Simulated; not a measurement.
# Na4O8Co2Ge2, PBE: a self-consistent calculation at fixed positions

Program: an electronic-structure code (development build), plane waves with its own PAW datasets. The cell is a slab in vacuum. It was generated, and needn't be a real material.

## Input

Lengths are in Å, energies in eV and positions fractional. Keys for the starting density, mixing and convergence are left out.

```yaml
crystal:
  lattice:
    - [7.650702, 0.0, 0.0]
    - [0.034754, 7.083061, 0.0]
    - [0.0, 0.0, 15.817949]
  atoms:
    - { symbol: Na, position: [0.200202, 0.25608, 0.062446] }
    - { symbol: Na, position: [0.608453, 0.76133, 0.028112] }
    - { symbol: O, position: [0.938186, 0.238933, 0.212459] }
    - { symbol: O, position: [0.326068, 0.733244, 0.150414] }
    - { symbol: O, position: [0.06553, 0.548239, 0.038272] }
    - { symbol: O, position: [0.668539, 0.059811, 0.087648] }
    - { symbol: O, position: [0.072722, 0.948352, 0.066319] }
    - { symbol: O, position: [0.601727, 0.444323, 0.087109] }
    - { symbol: Na, position: [0.876487, 0.494271, 0.153668] }
    - { symbol: Na, position: [0.456844, 0.98542, 0.183282] }
    - { symbol: Co, position: [0.875535, 0.011081, 0.144856] }
    - { symbol: Co, position: [0.456787, 0.509092, 0.172311] }
    - { symbol: O, position: [0.863759, 0.782875, 0.217545] }
    - { symbol: O, position: [0.309749, 0.274921, 0.193094] }
    - { symbol: Ge, position: [0.617569, 0.251372, 0.02996] }
    - { symbol: Ge, position: [0.19077, 0.738659, 0.062296] }
kpoints:
  mp_grid: { grid: [3, 3, 1], shift: [0.5, 0.0, 0.0] }
magnetization:
  spin_polarized: false
scf:
  occupations: { method: fermi_dirac }
  lower_state_search: "off"
hamiltonian:
  pseudopotentials: { kind: paw }
  xc: pbe
basis:
  ecutwfc: 420
```

## Result

- Free energy: -29318.2467 eV per cell, -1832.3904 eV per atom (its zero depends on the PAW datasets)
- Energy extrapolated to zero smearing: -29317.9692 eV per cell
- Valence electrons: 146
- k-points at the start of the run: 5
- Spin: not polarised

Electrons near each atom are the smooth valence density's integral over a sphere (radii in Å: Na 1.40, O 0.95, Co 1.39, Ge 1.40). The spheres may overlap, only waves up to 11 Å⁻¹ are summed, and the values aren't ionic charges.

| Atom | Electrons |
|---|---|
| Na 1 | 8.37 |
| Na 2 | 8.21 |
| O 3 | 5.37 |
| O 4 | 5.72 |
| O 5 | 5.68 |
| O 6 | 5.82 |
| O 7 | 5.68 |
| O 8 | 5.86 |
| Na 9 | 8.52 |
| Na 10 | 8.43 |
| Co 11 | 16.79 |
| Co 12 | 16.85 |
| O 13 | 5.37 |
| O 14 | 5.40 |
| Ge 15 | 14.45 |
| Ge 16 | 14.67 |

Long-wave Fourier components of the smooth valence density, as its integral over the cell times exp(-iG·r), in electrons:

| h k l | d, Å | Re | Im |
|---|---|---|---|
| 0 0 1 | 15.818 | 99.2 | -88.3 |
| 0 0 2 | 7.909 | 11.0 | -97.3 |
| 1 0 0 | 7.651 | -7.03 | 4.11 |
| 0 1 0 | 7.083 | -0.93 | -0.66 |
| 1 0 1 | 6.887 | -2.87 | 4.31 |
| 1 0 -1 | 6.887 | -8.47 | -1.14 |
| 0 1 1 | 6.465 | -1.26 | 0.56 |
| 0 1 -1 | 6.465 | 0.11 | 0.42 |
| 1 0 2 | 5.499 | -0.70 | 0.88 |
| 1 0 -2 | 5.499 | -2.52 | -5.31 |
| 0 1 2 | 5.276 | 1.10 | 0.97 |
| 0 1 -2 | 5.276 | -1.03 | 2.52 |
| 0 0 3 | 5.273 | -31.1 | -42.8 |
| 1 1 0 | 5.210 | 24.5 | 17.9 |

This state isn't known to be the ground state.
